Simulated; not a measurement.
# Ca7Pb, PBE: a self-consistent calculation at fixed positions

Program: an electronic-structure code (development build), plane waves with its own PAW datasets. The cell is a crystal's, with a point defect. It was generated, and needn't be a real material.

## Input

Lengths are in Å, energies in eV and positions fractional. Keys for the starting density, mixing and convergence are left out.

```yaml
crystal:
  lattice:
    - [-4.49728, 4.484471, 4.483146]
    - [4.475143, -0.006674, 4.467683]
    - [4.490253, 4.483763, -4.489466]
  atoms:
    - { symbol: Ca, position: [0.996657, 0.013071, 0.021502] }
    - { symbol: Ca, position: [0.493446, 0.011633, 0.029912] }
    - { symbol: Ca, position: [0.519407, 0.996853, 0.500388] }
    - { symbol: Ca, position: [0.239296, 0.497744, 0.252076] }
    - { symbol: Ca, position: [0.989758, 0.980469, 0.497602] }
    - { symbol: Ca, position: [0.745939, 0.493842, 0.243373] }
    - { symbol: Ca, position: [0.729543, 0.504882, 0.748505] }
    - { symbol: Pb, position: [0.253219, 0.510593, 0.73304] }
kpoints:
  mp_grid: { grid: [3, 3, 3], shift: [0.0, 0.0, 0.5] }
magnetization:
  spin_polarized: false
scf:
  occupations: { method: fermi_dirac }
  lower_state_search: "off"
hamiltonian:
  pseudopotentials: { kind: paw }
  xc: pbe
basis:
  ecutwfc: 420
```

## Result

- Free energy: -24624.6939 eV per cell, -3078.0867 eV per atom (its zero depends on the PAW datasets)
- Energy extrapolated to zero smearing: -24624.5473 eV per cell
- Valence electrons: 84
- k-points at the start of the run: 14
- Spin: not polarised

Electrons near each atom are the smooth valence density's integral over a sphere (radii in Å: Ca 1.40, Pb 1.40). The spheres may overlap, only waves up to 11 Å⁻¹ are summed, and the values aren't ionic charges.

| Atom | Electrons |
|---|---|
| Ca 1 | 8.30 |
| Ca 2 | 8.30 |
| Ca 3 | 8.31 |
| Ca 4 | 8.29 |
| Ca 5 | 8.30 |
| Ca 6 | 8.31 |
| Ca 7 | 8.29 |
| Pb 8 | 11.92 |

Long-wave Fourier components of the smooth valence density, as its integral over the cell times exp(-iG·r), in electrons:

| h k l | d, Å | Re | Im |
|---|---|---|---|
| 1 0 0 | 7.326 | -0.96 | -2.31 |
| 0 0 1 | 7.325 | -1.40 | 0.70 |
| 1 0 -1 | 6.350 | -3.53 | 1.30 |
| 0 1 0 | 6.324 | -3.71 | 0.50 |
| 1 -1 0 | 4.793 | 0.26 | 3.93 |
| 0 1 -1 | 4.788 | 2.31 | 3.46 |
| 0 1 1 | 4.785 | -0.72 | -8.08 |
| 1 1 0 | 4.781 | 1.41 | 5.25 |
| 1 -1 -1 | 4.484 | 3.27 | -3.50 |
| 1 0 1 | 4.484 | 3.18 | -1.23 |
| 1 1 -1 | 4.477 | 3.15 | -5.70 |
| 2 0 -1 | 3.828 | 0.66 | 6.34 |
| 1 0 -2 | 3.828 | 2.22 | 2.87 |
| 2 0 0 | 3.663 | -2.70 | -2.34 |

This state isn't known to be the ground state.
